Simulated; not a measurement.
# P2Co2Eu, PBE: a self-consistent calculation at fixed positions

Program: an electronic-structure code (development build), plane waves with its own PAW datasets. The cell is a known structure type with other elements put in, then strained and with its atoms displaced. It was generated, and needn't be a real material.

## Input

Lengths are in Å, energies in eV and positions fractional. Keys for the starting density, mixing and convergence are left out.

```yaml
crystal:
  lattice:
    - [0.008537, 3.786569, 0.043545]
    - [3.947338, 0.008537, 0.055076]
    - [1.911722, 1.845201, -4.721444]
  atoms:
    - { symbol: P, position: [0.358912, 0.368832, 0.267606] }
    - { symbol: P, position: [0.639878, 0.623411, 0.745642] }
    - { symbol: Co, position: [0.754584, 0.288115, 0.466599] }
    - { symbol: Co, position: [0.228886, 0.730604, 0.518626] }
    - { symbol: Eu, position: [0.047303, 0.016049, 0.982377] }
kpoints:
  mp_grid: { grid: [5, 5, 4], shift: [0.0, 0.5, 0.5] }
magnetization:
  spin_polarized: false
scf:
  occupations: { method: fermi_dirac }
  lower_state_search: "off"
hamiltonian:
  pseudopotentials: { kind: paw }
  xc: pbe
basis:
  ecutwfc: 420
```

## Result

- Free energy: -20528.2404 eV per cell, -4105.6481 eV per atom (its zero depends on the PAW datasets)
- Energy extrapolated to zero smearing: -20527.8026 eV per cell
- Valence electrons: 61
- k-points at the start of the run: 50
- Spin: not polarised

Electrons near each atom are the smooth valence density's integral over a sphere (radii in Å: P 1.39, Co 1.39, Eu 1.40). The spheres may overlap, only waves up to 11 Å⁻¹ are summed, and the values aren't ionic charges.

| Atom | Electrons |
|---|---|
| P 1 | 5.25 |
| P 2 | 5.11 |
| Co 3 | 17.38 |
| Co 4 | 17.34 |
| Eu 5 | 14.89 |

Long-wave Fourier components of the smooth valence density, as its integral over the cell times exp(-iG·r), in electrons:

| h k l | d, Å | Re | Im |
|---|---|---|---|
| 0 0 1 | 4.769 | -16.9 | 0.11 |
| 0 1 0 | 3.683 | 2.75 | -0.94 |
| 0 1 1 | 3.611 | 8.37 | 0.16 |
| 1 0 0 | 3.546 | 9.73 | -3.15 |
| 1 0 1 | 3.492 | 9.57 | -1.70 |
| 1 1 1 | 2.737 | -12.7 | -3.50 |
| 1 -1 0 | 2.727 | -12.4 | -4.44 |
| 0 1 -1 | 2.510 | 17.2 | -2.38 |
| 1 0 -1 | 2.462 | 3.37 | -3.06 |
| 0 1 2 | 2.443 | 12.5 | 0.95 |
| 1 1 0 | 2.411 | 28.2 | -3.08 |
| 1 0 2 | 2.408 | 3.57 | -1.49 |
| 0 0 2 | 2.384 | 26.1 | 3.76 |
| 1 -1 1 | 2.370 | 28.3 | 2.69 |

This state isn't known to be the ground state.
